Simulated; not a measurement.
# Ba2MnTeO6, r2SCAN +U: a self-consistent calculation at fixed positions

Program: an electronic-structure code (development build), plane waves with its own PAW datasets. The cell is strained, with displaced atoms. It was generated, and needn't be a real material.

## Input

Lengths are in Å, energies in eV and positions fractional. Keys for the starting density, mixing and convergence are left out.

```yaml
crystal:
  lattice:
    - [-0.027156, 4.130068, 4.040371]
    - [4.122849, -0.019095, 4.032309]
    - [4.231978, 4.231136, -0.128224]
  atoms:
    - { symbol: Ba, position: [0.238301, 0.253122, 0.259462] }
    - { symbol: Ba, position: [0.749761, 0.735516, 0.725617] }
    - { symbol: Mn, position: [0.998636, 0.993437, 0.009905] }
    - { symbol: Te, position: [0.509361, 0.494951, 0.496697] }
    - { symbol: O, position: [0.739128, 0.254171, 0.271734] }
    - { symbol: O, position: [0.240751, 0.75046, 0.287357] }
    - { symbol: O, position: [0.264416, 0.751168, 0.741402] }
    - { symbol: O, position: [0.751645, 0.282107, 0.720608] }
    - { symbol: O, position: [0.253988, 0.268442, 0.747918] }
    - { symbol: O, position: [0.74719, 0.739904, 0.27029] }
kpoints:
  mp_grid: { grid: [4, 4, 4], shift: [0.0, 0.0, 0.0] }
magnetization:
  spin_polarized: true
scf:
  occupations: { method: tetrahedron }
hamiltonian:
  pseudopotentials: { kind: paw }
  xc: r2scan
  hubbard:
    projectors: all-electron-ortho-atomic
    sites:
      - { species: Mn, l: d, u_eff: 6.45 }
      - { species: O, l: p, u_eff: 3.8 }
basis:
  ecutwfc: 500
```

## Result

- Free energy: -26238.4923 eV per cell, -2623.8492 eV per atom (its zero depends on the PAW datasets)
- Valence electrons: 87
- k-points at the start of the run: 36
- Spin: collinear
- Total spin moment of the cell: about 5.0 μB

Electrons near each atom are the smooth valence density's integral over a sphere (radii in Å: Ba 1.40, Mn 1.40, Te 1.40, O 0.95). The spheres may overlap, only waves up to 11 Å⁻¹ are summed, and the values aren't ionic charges. The spin moments are the program's own, from other spheres that don't overlap.

| Atom | Electrons | Spin moment, μB |
|---|---|---|
| Ba 1 | 7.35 | 0.00 |
| Ba 2 | 7.38 | 0.00 |
| Mn 3 | 14.03 | 4.23 |
| Te 4 | 14.75 | 0.02 |
| O 5 | 5.79 | 0.01 |
| O 6 | 5.76 | 0.02 |
| O 7 | 5.74 | 0.01 |
| O 8 | 5.80 | 0.02 |
| O 9 | 5.77 | 0.01 |
| O 10 | 5.80 | 0.01 |

Long-wave Fourier components of the smooth valence density, as the integral over the cell of the density times exp(-iG·r), in electrons:

| h k l | d, Å | Re | Im |
|---|---|---|---|
| 0 0 1 | 4.934 | -5.25 | -0.87 |
| 1 0 0 | 4.777 | 0.09 | 0.81 |
| 0 1 0 | 4.765 | -2.51 | 0.32 |
| 1 1 1 | 4.734 | 0.34 | 0.29 |
| 0 1 1 | 4.189 | 23.0 | -2.17 |
| 1 0 1 | 4.188 | 23.1 | -3.20 |
| 1 1 0 | 4.098 | 22.8 | -1.30 |
| 1 1 2 | 2.990 | 17.1 | 1.28 |
| 1 0 -1 | 2.978 | 16.6 | -0.39 |
| 0 1 -1 | 2.972 | 17.3 | 1.70 |
| 1 -1 0 | 2.934 | 16.6 | -2.12 |
| 2 1 1 | 2.888 | 16.1 | 1.19 |
| 1 2 1 | 2.883 | 16.0 | 1.43 |
| 0 1 2 | 2.564 | 1.34 | -0.92 |

This state isn't known to be the ground state.
